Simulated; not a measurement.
# YbGe2Al2, a composed functional: a self-consistent calculation at fixed positions

Program: an electronic-structure code (development build), plane waves with its own PAW datasets. The cell is a slab in vacuum. It was generated, and needn't be a real material.

## Input

Lengths are in Å, energies in eV and positions fractional. Keys for the starting density, mixing and convergence are left out.

```yaml
crystal:
  lattice:
    - [4.139688, 0.0, 0.0]
    - [-0.034388, 6.992864, 0.0]
    - [0.0, 0.0, 10.854007]
  atoms:
    - { symbol: Yb, position: [0.081768, 0.999317, 0.050354] }
    - { symbol: Ge, position: [0.604363, 0.722559, 0.162382] }
    - { symbol: Ge, position: [0.074581, 0.264498, 0.286528] }
    - { symbol: Al, position: [0.555337, 0.368472, 0.166039] }
    - { symbol: Al, position: [0.111627, 0.631465, 0.274233] }
kpoints:
  mp_grid: { grid: [4, 3, 1], shift: [0.5, 0.5, 0.0] }
magnetization:
  spin_polarized: false
scf:
  occupations: { method: fermi_dirac }
  lower_state_search: standard
hamiltonian:
  pseudopotentials: { kind: paw }
  xc: { exchange: r2scan, correlation: pbesol }
basis:
  ecutwfc: 500
```

## Result

- Free energy: -23516.7496 eV per cell, -4703.3499 eV per atom (its zero depends on the PAW datasets)
- Energy extrapolated to zero smearing: -23516.6701 eV per cell
- Valence electrons: 58
- k-points at the start of the run: 6
- Spin: not polarised

Electrons near each atom are the smooth valence density's integral over a sphere (radii in Å: Yb 1.40, Ge 1.40, Al 1.40). The spheres may overlap, only waves up to 11 Å⁻¹ are summed, and the values aren't ionic charges.

| Atom | Electrons |
|---|---|
| Yb 1 | 21.93 |
| Ge 2 | 13.11 |
| Ge 3 | 12.89 |
| Al 4 | 2.04 |
| Al 5 | 2.00 |

Long-wave Fourier components of the smooth valence density, as its integral over the cell times exp(-iG·r), in electrons:

| h k l | d, Å | Re | Im |
|---|---|---|---|
| 0 0 1 | 10.854 | 26.8 | -37.0 |
| 0 1 0 | 6.993 | 15.4 | -0.09 |
| 0 1 1 | 5.878 | 17.2 | 7.22 |
| 0 1 -1 | 5.878 | 20.1 | 9.99 |
| 0 0 2 | 5.427 | -2.49 | -19.2 |
| 0 1 2 | 4.287 | 32.8 | -4.97 |
| 0 1 -2 | 4.287 | 4.51 | 14.5 |
| 1 0 0 | 4.140 | 17.3 | -7.79 |
| 1 0 1 | 3.868 | 5.58 | -10.8 |
| 1 0 -1 | 3.868 | 10.2 | 3.37 |
| 0 0 3 | 3.618 | 6.08 | -6.65 |
| 1 -1 0 | 3.570 | 26.9 | 7.50 |
| 1 1 0 | 3.555 | 5.58 | -26.0 |
| 0 2 0 | 3.496 | -2.53 | -1.46 |

This state isn't known to be the ground state.
